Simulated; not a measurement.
# NiF2N2H4, r2SCAN: a self-consistent calculation at fixed positions

Program: an electronic-structure code (development build), plane waves with its own PAW datasets. The cell is a known structure type with other elements put in, at an estimated volume. It was generated, and needn't be a real material.

## Input

Lengths are in Å, energies in eV and positions fractional. Keys for the starting density, mixing and convergence are left out.

```yaml
crystal:
  lattice:
    - [0.0, 3.09363046, 0.0]
    - [5.09129329, -1.54681523, 0.0]
    - [1.29998527, 0.0, -4.62083818]
  atoms:
    - { symbol: Ni, position: [0.0, 0.0, 0.0] }
    - { symbol: F, position: [0.8812, 0.7624, 0.7537] }
    - { symbol: F, position: [0.1188, 0.2376, 0.2463] }
    - { symbol: "N", position: [0.6067, 0.2134, 0.7706] }
    - { symbol: "N", position: [0.3933, 0.7866, 0.2294] }
    - { symbol: H, position: [0.61, 0.22, 0.566] }
    - { symbol: H, position: [0.39, 0.78, 0.434] }
    - { symbol: H, position: [0.701, 0.402, 0.7762] }
    - { symbol: H, position: [0.299, 0.598, 0.2238] }
kpoints:
  mp_grid: { grid: [6, 4, 4], shift: [0.5, 0.5, 0.0] }
magnetization:
  spin_polarized: false
scf:
  occupations: { method: cold, width: 0.1535 }
  lower_state_search: "off"
hamiltonian:
  pseudopotentials: { kind: paw }
  xc: r2scan
basis:
  ecutwfc: 500
```

## Result

- Free energy: -8298.5674 eV per cell, -922.0630 eV per atom (its zero depends on the PAW datasets)
- Energy extrapolated to zero smearing: -8298.5674 eV per cell
- Valence electrons: 46
- k-points at the start of the run: 48
- Spin: not polarised

Electrons near each atom are the smooth valence density's integral over a sphere (radii in Å: Ni 1.38, F 0.96, N 1.02, H 0.66). The spheres may overlap, only waves up to 11 Å⁻¹ are summed, and the values aren't ionic charges.

| Atom | Electrons |
|---|---|
| Ni 1 | 18.07 |
| F 2 | 6.67 |
| F 3 | 6.67 |
| N 4 | 5.31 |
| N 5 | 5.31 |
| H 6 | 1.04 |
| H 7 | 1.04 |
| H 8 | 1.06 |
| H 9 | 1.06 |

Long-wave Fourier components of the smooth valence density, as its integral over the cell times exp(-iG·r), in electrons:

| h k l | d, Å | Re | Im |
|---|---|---|---|
| 0 1 0 | 4.901 | 17.8 | 0.00 |
| 0 0 1 | 4.621 | 15.9 | 0.00 |
| 0 1 1 | 3.936 | 11.5 | 0.00 |
| 0 1 -1 | 2.983 | 16.3 | 0.00 |
| 1 0 0 | 2.950 | 14.7 | 0.00 |
| 1 -1 0 | 2.950 | 14.7 | 0.00 |
| 1 0 1 | 2.584 | 0.89 | 0.00 |
| 1 -1 -1 | 2.584 | 0.89 | 0.00 |
| 0 2 1 | 2.458 | 12.3 | 0.00 |
| 0 2 0 | 2.450 | -3.19 | 0.00 |
| 1 0 -1 | 2.400 | 22.9 | 0.00 |
| 1 -1 1 | 2.400 | 22.9 | 0.00 |
| 0 1 2 | 2.350 | 11.0 | 0.00 |
| 0 0 2 | 2.310 | -2.94 | 0.00 |

This state isn't known to be the ground state.
